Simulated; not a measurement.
# Br6CdPt, PBE0: a self-consistent calculation at fixed positions

Program: an electronic-structure code (development build), plane waves with its own PAW datasets. The cell is a known structure type with other elements put in, then strained and with its atoms displaced. It was generated, and needn't be a real material.

## Input

Lengths are in Å, energies in eV and positions fractional. Keys for the starting density, mixing and convergence are left out.

```yaml
crystal:
  lattice:
    - [6.810513, -0.056996, 0.019341]
    - [-3.454617, 5.915005, 0.00882]
    - [-3.40329, 2.011001, 6.478572]
  atoms:
    - { symbol: Br, position: [0.24365, 0.110069, 0.788498] }
    - { symbol: Br, position: [0.93355, 0.383021, 0.768421] }
    - { symbol: Br, position: [0.589767, 0.741508, 0.760487] }
    - { symbol: Br, position: [0.770231, 0.969224, 0.17532] }
    - { symbol: Br, position: [0.080956, 0.64098, 0.198027] }
    - { symbol: Br, position: [0.406274, 0.264535, 0.255427] }
    - { symbol: Cd, position: [0.485281, 0.494677, 0.48085] }
    - { symbol: Pt, position: [0.040739, 0.01122, 0.013636] }
kpoints:
  mp_grid: { grid: [2, 2, 2], shift: [0, 0, 0] }
magnetization:
  spin_polarized: false
scf:
  occupations: { method: fermi_dirac, width: 0.0529 }
hamiltonian:
  pseudopotentials: { kind: paw }
  xc: pbe0
basis:
  ecutwfc: 420
```

## Result

The hybrid ran on the mesh above. Its free energy and density were then corrected to a 3×3×3 mesh, by adding the change that a PBE run showed between the two meshes.

- Free energy: -37491.3525 eV per cell, -4686.4191 eV per atom (its zero depends on the PAW datasets)
- Valence electrons: 80
- k-points at the start of the run: 8
- Spin: not polarised

Electrons near each atom are the smooth valence density's integral over a sphere (radii in Å: Br 1.40, Cd 1.40, Pt 1.40). The spheres may overlap, only waves up to 11 Å⁻¹ are summed, and the values aren't ionic charges.

| Atom | Electrons |
|---|---|
| Br 1 | 6.21 |
| Br 2 | 6.00 |
| Br 3 | 5.89 |
| Br 4 | 6.06 |
| Br 5 | 6.14 |
| Br 6 | 6.02 |
| Cd 7 | 18.43 |
| Pt 8 | 16.92 |

Long-wave Fourier components of the smooth valence density, as its integral over the cell times exp(-iG·r), in electrons:

| h k l | d, Å | Re | Im |
|---|---|---|---|
| 0 0 1 | 6.482 | 4.74 | -2.69 |
| 1 -1 -1 | 5.676 | 1.00 | -0.46 |
| 0 1 0 | 5.623 | -0.90 | -3.45 |
| 1 0 0 | 5.616 | -1.02 | -5.99 |
| 1 -1 0 | 5.072 | 32.7 | -0.71 |
| 0 1 1 | 5.049 | 33.8 | 0.20 |
| 1 0 -1 | 4.996 | 33.6 | -2.09 |
| 1 -1 -2 | 3.758 | 23.0 | -4.69 |
| 1 0 1 | 3.754 | 27.9 | -0.49 |
| 0 1 -1 | 3.737 | 27.9 | 0.60 |
| 1 -2 -1 | 3.425 | 14.5 | -2.68 |
| 2 -1 -1 | 3.405 | 15.1 | -3.90 |
| 1 1 0 | 3.375 | 17.9 | -1.02 |
| 1 -1 1 | 3.256 | -5.32 | -4.11 |

This state isn't known to be the ground state.
